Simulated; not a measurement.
# Pb6Te6, a composed functional: a self-consistent calculation at fixed positions

Program: an electronic-structure code (development build), plane waves with its own PAW datasets. The cell is a slab in vacuum. It was generated, and needn't be a real material.

## Input

Lengths are in Å, energies in eV and positions fractional. Keys for the starting density, mixing and convergence are left out.

```yaml
crystal:
  lattice:
    - [4.533116, 0.0, 0.0]
    - [-2.284388, -3.986305, 0.0]
    - [0.0, 0.0, 33.857009]
  atoms:
    - { symbol: Pb, position: [0.907491, 0.076495, 0.026695] }
    - { symbol: Pb, position: [0.525003, 0.413943, 0.139745] }
    - { symbol: Pb, position: [0.175848, 0.749586, 0.250078] }
    - { symbol: Pb, position: [0.832783, 0.067431, 0.361811] }
    - { symbol: Pb, position: [0.461845, 0.396227, 0.471015] }
    - { symbol: Pb, position: [0.12095, 0.706359, 0.58436] }
    - { symbol: Te, position: [0.24401, 0.743226, 0.08486] }
    - { symbol: Te, position: [0.846137, 0.066349, 0.194225] }
    - { symbol: Te, position: [0.519183, 0.389481, 0.304614] }
    - { symbol: Te, position: [0.177318, 0.74876, 0.41641] }
    - { symbol: Te, position: [0.816913, 0.045926, 0.528798] }
    - { symbol: Te, position: [0.443309, 0.369723, 0.639768] }
kpoints:
  mp_grid: { grid: [5, 5, 1], shift: [0.0, 0.0, 0.0] }
magnetization:
  spin_polarized: false
scf:
  occupations: { method: cold, width: 0.0257 }
  lower_state_search: "off"
hamiltonian:
  pseudopotentials: { kind: paw }
  xc: { exchange: slater, correlation: vwn5 }
basis:
  ecutwfc: 420
```

## Result

- Free energy: -110587.8553 eV per cell, -9215.6546 eV per atom (its zero depends on the PAW datasets)
- Energy extrapolated to zero smearing: -110587.8549 eV per cell
- Valence electrons: 180
- k-points at the start of the run: 13
- Spin: not polarised

Electrons near each atom are the smooth valence density's integral over a sphere (radii in Å: Pb 1.40, Te 1.40). The spheres may overlap, only waves up to 11 Å⁻¹ are summed, and the values aren't ionic charges.

| Atom | Electrons |
|---|---|
| Pb 1 | 11.84 |
| Pb 2 | 11.91 |
| Pb 3 | 11.90 |
| Pb 4 | 11.90 |
| Pb 5 | 11.90 |
| Pb 6 | 11.88 |
| Te 7 | 14.06 |
| Te 8 | 14.10 |
| Te 9 | 14.10 |
| Te 10 | 14.11 |
| Te 11 | 14.08 |
| Te 12 | 13.96 |

Long-wave Fourier components of the smooth valence density, as its integral over the cell times exp(-iG·r), in electrons:

| h k l | d, Å | Re | Im |
|---|---|---|---|
| 0 0 1 | 33.857 | -37.9 | -63.9 |
| 0 0 2 | 16.928 | 16.9 | -32.8 |
| 0 0 3 | 11.286 | 0.11 | 0.18 |
| 0 0 4 | 8.464 | -11.0 | -13.9 |
| 0 0 5 | 6.771 | 7.12 | -13.4 |
| 0 0 6 | 5.643 | -0.37 | 1.01 |
| 0 0 7 | 4.837 | -5.47 | -6.73 |
| 0 0 8 | 4.232 | 0.66 | -12.0 |
| 0 1 0 | 3.986 | 3.10 | -0.99 |
| 0 1 1 | 3.959 | 11.2 | -4.63 |
| 0 1 -1 | 3.959 | 3.76 | 9.23 |
| 1 -1 0 | 3.948 | 4.73 | 3.00 |
| 1 0 0 | 3.933 | -0.32 | -6.76 |
| 1 -1 1 | 3.922 | -0.34 | 14.6 |

This state isn't known to be the ground state.
